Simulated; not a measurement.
# CoN6Rb2Na, a composed functional: a self-consistent calculation at fixed positions

Program: an electronic-structure code (development build), plane waves with its own PAW datasets. The cell is a known structure type with other elements put in, then strained and with its atoms displaced. It was generated, and needn't be a real material.

## Input

Lengths are in Å, energies in eV and positions fractional. Keys for the starting density, mixing and convergence are left out.

```yaml
crystal:
  lattice:
    - [-0.045731, 4.134962, 4.118598]
    - [4.083805, 0.019467, 4.0534]
    - [4.153837, 4.139796, -0.050565]
  atoms:
    - { symbol: Co, position: [0.986168, 0.990341, 0.020314] }
    - { symbol: "N", position: [0.74991, 0.246146, 0.21676] }
    - { symbol: "N", position: [0.213892, 0.797237, 0.216104] }
    - { symbol: "N", position: [0.227922, 0.770536, 0.773134] }
    - { symbol: "N", position: [0.76934, 0.201229, 0.78237] }
    - { symbol: "N", position: [0.258554, 0.23128, 0.757898] }
    - { symbol: "N", position: [0.783219, 0.735173, 0.231682] }
    - { symbol: Rb, position: [0.25703, 0.239461, 0.250924] }
    - { symbol: Rb, position: [0.757977, 0.741427, 0.753858] }
    - { symbol: Na, position: [0.508026, 0.475418, 0.495936] }
kpoints:
  mp_grid: { grid: [4, 4, 4], shift: [0.0, 0.5, 0.0] }
magnetization:
  spin_polarized: false
scf:
  occupations: { method: fermi_dirac }
  lower_state_search: "off"
hamiltonian:
  pseudopotentials: { kind: paw }
  xc: { exchange: r2scan, correlation: pbesol }
basis:
  ecutwfc: 500
```

## Result

- Free energy: -15492.2291 eV per cell, -1549.2229 eV per atom (its zero depends on the PAW datasets)
- Energy extrapolated to zero smearing: -15492.0231 eV per cell
- Valence electrons: 74
- k-points at the start of the run: 32
- Spin: not polarised

Electrons near each atom are the smooth valence density's integral over a sphere (radii in Å: Co 1.39, N 1.02, Rb 1.40, Na 1.40). The spheres may overlap, only waves up to 11 Å⁻¹ are summed, and the values aren't ionic charges.

| Atom | Electrons |
|---|---|
| Co 1 | 18.22 |
| N 2 | 4.48 |
| N 3 | 4.54 |
| N 4 | 4.40 |
| N 5 | 4.45 |
| N 6 | 4.38 |
| N 7 | 4.45 |
| Rb 8 | 7.56 |
| Rb 9 | 7.56 |
| Na 10 | 8.93 |

Long-wave Fourier components of the smooth valence density, as its integral over the cell times exp(-iG·r), in electrons:

| h k l | d, Å | Re | Im |
|---|---|---|---|
| 0 0 1 | 4.813 | 10.9 | -1.98 |
| 1 0 0 | 4.806 | 9.61 | 1.73 |
| 1 1 1 | 4.735 | 9.01 | -0.61 |
| 0 1 0 | 4.705 | 10.3 | -0.36 |
| 0 1 1 | 4.140 | 18.1 | 1.25 |
| 1 0 1 | 4.128 | 18.6 | -0.44 |
| 1 1 0 | 4.110 | 17.8 | 3.48 |
| 1 0 -1 | 2.959 | 20.7 | 2.99 |
| 1 1 2 | 2.932 | 21.1 | -1.12 |
| 2 1 1 | 2.918 | 20.7 | 2.30 |
| 1 -1 0 | 2.914 | 20.9 | -4.46 |
| 0 1 -1 | 2.907 | 20.9 | 2.73 |
| 1 2 1 | 2.877 | 20.0 | 3.01 |
| 0 1 2 | 2.517 | 4.01 | -3.36 |

This state isn't known to be the ground state.
